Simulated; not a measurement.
# In6Tb2, PBE: a self-consistent calculation at fixed positions

Program: an electronic-structure code (development build), plane waves with its own PAW datasets. The cell matches entry 1539390 of the Crystallography Open Database, at 1.023 times its volume per atom.

## Input

Lengths are in Å, energies in eV and positions fractional. Keys for the starting density, mixing and convergence are left out.

```yaml
crystal:
  lattice:
    - [4.61608322, 0.0, 0.0]
    - [0.0, 9.23216643, 0.0]
    - [0.0, 0.0, 4.61608322]
  atoms:
    - { symbol: In, position: [0.0, 0.25, 0.5] }
    - { symbol: In, position: [0.0, 0.75, 0.5] }
    - { symbol: In, position: [0.5, 0.0, 0.5] }
    - { symbol: In, position: [0.5, 0.5, 0.5] }
    - { symbol: In, position: [0.5, 0.25, 0.0] }
    - { symbol: In, position: [0.5, 0.75, 0.0] }
    - { symbol: Tb, position: [0.0, 0.0, 0.0] }
    - { symbol: Tb, position: [0.0, 0.5, 0.0] }
kpoints:
  mp_grid: { grid: [4, 2, 4], shift: [0.0, 0.5, 0.0] }
magnetization:
  spin_polarized: true
scf:
  occupations: { method: fermi_dirac }
hamiltonian:
  pseudopotentials: { kind: paw }
  xc: pbe
basis:
  ecutwfc: 420
```

## Result

- Free energy: -53478.1766 eV per cell, -6684.7721 eV per atom (its zero depends on the PAW datasets)
- Energy extrapolated to zero smearing: -53477.9705 eV per cell
- Valence electrons: 116
- k-points at the start of the run: 16 (the crystal's symmetry wasn't imposed)
- Spin: collinear
- Total spin moment of the cell: about 0.0 μB

Electrons near each atom are the smooth valence density's integral over a sphere (radii in Å: In 1.40, Tb 1.40). The spheres may overlap, only waves up to 11 Å⁻¹ are summed, and the values aren't ionic charges. The spin moments are the program's own, from other spheres that don't overlap.

| Atom | Electrons | Spin moment, μB |
|---|---|---|
| In 1 | 11.48 | 0.00 |
| In 2 | 11.48 | 0.00 |
| In 3 | 11.49 | 0.01 |
| In 4 | 11.49 | -0.01 |
| In 5 | 11.48 | 0.00 |
| In 6 | 11.48 | 0.00 |
| Tb 7 | 16.79 | -5.84 |
| Tb 8 | 16.79 | 5.84 |

Long-wave Fourier components of the smooth valence density, as its integral over the cell times exp(-iG·r), in electrons:

| h k l | d, Å | Re | Im |
|---|---|---|---|
| 0 0 1 | 4.616 | 9.70 | 0.00 |
| 1 0 0 | 4.616 | 9.70 | 0.00 |
| 0 2 0 | 4.616 | 9.71 | 0.00 |
| 1 0 1 | 3.264 | 8.18 | 0.00 |
| 1 0 -1 | 3.264 | 8.18 | 0.00 |
| 0 2 1 | 3.264 | 8.18 | 0.00 |
| 0 2 -1 | 3.264 | 8.18 | 0.00 |
| 1 2 0 | 3.264 | 8.18 | 0.00 |
| 1 -2 0 | 3.264 | 8.18 | 0.00 |
| 1 2 1 | 2.665 | 61.2 | 0.00 |
| 1 2 -1 | 2.665 | 61.2 | 0.00 |
| 1 -2 1 | 2.665 | 61.2 | 0.00 |
| 1 -2 -1 | 2.665 | 61.2 | 0.00 |
| 0 0 2 | 2.308 | 52.4 | 0.00 |

This state isn't known to be the ground state. An open f shell has many self-consistent states, and a run often ends in a higher one.
